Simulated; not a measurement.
# NdO2, PBE: a self-consistent calculation at fixed positions

Program: an electronic-structure code (development build), plane waves with its own PAW datasets. The cell is a known structure type with other elements put in, at an estimated volume. It was generated, and needn't be a real material.

## Input

Lengths are in Å, energies in eV and positions fractional. Keys for the starting density, mixing and convergence are left out.

```yaml
crystal:
  lattice:
    - [0.0, 2.82854, 2.82854]
    - [2.82854, 0.0, 2.82854]
    - [2.82854, 2.82854, 0.0]
  atoms:
    - { symbol: Nd, position: [0.0, 0.0, 0.0] }
    - { symbol: O, position: [0.25, 0.25, 0.25] }
    - { symbol: O, position: [0.75, 0.75, 0.75] }
kpoints:
  mp_grid: { grid: [6, 6, 6], shift: [0.0, 0.0, 0.0] }
magnetization:
  spin_polarized: false
scf:
  occupations: { method: fermi_dirac }
  lower_state_search: "off"
hamiltonian:
  pseudopotentials: { kind: paw }
  xc: pbe
basis:
  ecutwfc: 420
```

## Result

- Free energy: -8468.6783 eV per cell, -2822.8928 eV per atom (its zero depends on the PAW datasets)
- Energy extrapolated to zero smearing: -8468.4468 eV per cell
- Valence electrons: 26
- k-points at the start of the run: 16
- Spin: not polarised

Electrons near each atom are the smooth valence density's integral over a sphere (radii in Å: Nd 1.40, O 0.95). The spheres may overlap, only waves up to 11 Å⁻¹ are summed, and the values aren't ionic charges.

| Atom | Electrons |
|---|---|
| Nd 1 | 11.42 |
| O 2 | 5.57 |
| O 3 | 5.57 |

Long-wave Fourier components of the smooth valence density, as its integral over the cell times exp(-iG·r), in electrons:

| h k l | d, Å | Re | Im |
|---|---|---|---|
| 0 0 1 | 3.266 | 7.18 | 0.00 |
| 0 1 0 | 3.266 | 7.18 | 0.00 |
| 1 0 0 | 3.266 | 7.18 | 0.00 |
| 1 1 1 | 3.266 | 7.18 | 0.00 |
| 0 1 1 | 2.829 | -2.68 | 0.00 |
| 1 0 1 | 2.829 | -2.68 | 0.00 |
| 1 1 0 | 2.829 | -2.68 | 0.00 |
| 0 1 -1 | 2.000 | 9.07 | 0.00 |
| 1 0 -1 | 2.000 | 9.07 | 0.00 |
| 1 1 2 | 2.000 | 9.07 | 0.00 |
| 1 2 1 | 2.000 | 9.07 | 0.00 |
| 1 -1 0 | 2.000 | 9.07 | 0.00 |
| 2 1 1 | 2.000 | 9.07 | 0.00 |
| 0 1 2 | 1.706 | 1.83 | 0.00 |

This state isn't known to be the ground state.
